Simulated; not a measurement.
# Ga8Y4, PBEsol: a self-consistent calculation at fixed positions

Program: an electronic-structure code (development build), plane waves with its own PAW datasets. The cell is a slab in vacuum. It was generated, and needn't be a real material.

## Input

Lengths are in Å, energies in eV and positions fractional. Keys for the starting density, mixing and convergence are left out.

```yaml
crystal:
  lattice:
    - [7.556358, 0.0, 0.0]
    - [-0.104359, -4.282331, 0.0]
    - [0.0, 0.0, 23.46962427]
  atoms:
    - { symbol: Ga, position: [0.597172, 0.524265, 0.36217026] }
    - { symbol: Ga, position: [0.10361, 0.572022, 0.45419709] }
    - { symbol: Ga, position: [0.615312, 0.525522, 0.54373019] }
    - { symbol: Ga, position: [0.130646, 0.60078, 0.62254321] }
    - { symbol: Ga, position: [0.922824, 0.513733, 0.36829496] }
    - { symbol: Ga, position: [0.465697, 0.496136, 0.45386128] }
    - { symbol: Ga, position: [0.977045, 0.57912, 0.54610894] }
    - { symbol: Ga, position: [0.501543, 0.54387, 0.63636825] }
    - { symbol: "Y", position: [0.237934, 0.000986, 0.37198054] }
    - { symbol: "Y", position: [0.798414, 0.044445, 0.45698443] }
    - { symbol: "Y", position: [0.294956, 0.090908, 0.53939865] }
    - { symbol: "Y", position: [0.824005, 0.087549, 0.63782974] }
kpoints:
  mp_grid: { grid: [3, 4, 1], shift: [0.5, 0.5, 0.0] }
magnetization:
  spin_polarized: false
scf:
  occupations: { method: fermi_dirac }
  lower_state_search: "off"
hamiltonian:
  pseudopotentials: { kind: paw }
  xc: pbesol
efield:
  axis: 3
  dipole_correction: true
  amplitude: -0.292
basis:
  ecutwfc: 420
```

## Result

- Free energy: -45126.8107 eV per cell, -3760.5676 eV per atom (its zero depends on the PAW datasets)
- Energy extrapolated to zero smearing: -45126.6816 eV per cell
- Valence electrons: 148
- k-points at the start of the run: 6
- Spin: not polarised

Electrons near each atom are the smooth valence density's integral over a sphere (radii in Å: Ga 1.40, Y 1.40). The spheres may overlap, only waves up to 11 Å⁻¹ are summed, and the values aren't ionic charges.

| Atom | Electrons |
|---|---|
| Ga 1 | 11.95 |
| Ga 2 | 12.27 |
| Ga 3 | 12.20 |
| Ga 4 | 12.17 |
| Ga 5 | 12.04 |
| Ga 6 | 12.19 |
| Ga 7 | 12.40 |
| Ga 8 | 11.90 |
| Y 9 | 8.72 |
| Y 10 | 8.78 |
| Y 11 | 8.79 |
| Y 12 | 8.71 |

Long-wave Fourier components of the smooth valence density, as its integral over the cell times exp(-iG·r), in electrons:

| h k l | d, Å | Re | Im |
|---|---|---|---|
| 0 0 1 | 23.470 | -120 | -0.45 |
| 0 0 2 | 11.735 | 54.0 | 0.67 |
| 0 0 3 | 7.823 | 8.15 | -0.42 |
| 1 0 0 | 7.554 | 2.77 | 2.65 |
| 1 0 1 | 7.191 | -1.10 | -1.64 |
| 1 0 -1 | 7.191 | -4.67 | 0.18 |
| 1 0 2 | 6.352 | 0.40 | -2.21 |
| 1 0 -2 | 6.352 | 4.83 | -3.92 |
| 0 0 4 | 5.867 | -34.0 | -0.21 |
| 1 0 3 | 5.434 | -0.56 | 5.16 |
| 1 0 -3 | 5.434 | -1.31 | 4.38 |
| 0 0 5 | 4.694 | 20.5 | 0.62 |
| 1 0 4 | 4.634 | 1.33 | -4.32 |
| 1 0 -4 | 4.634 | -5.66 | -0.24 |

This state isn't known to be the ground state.
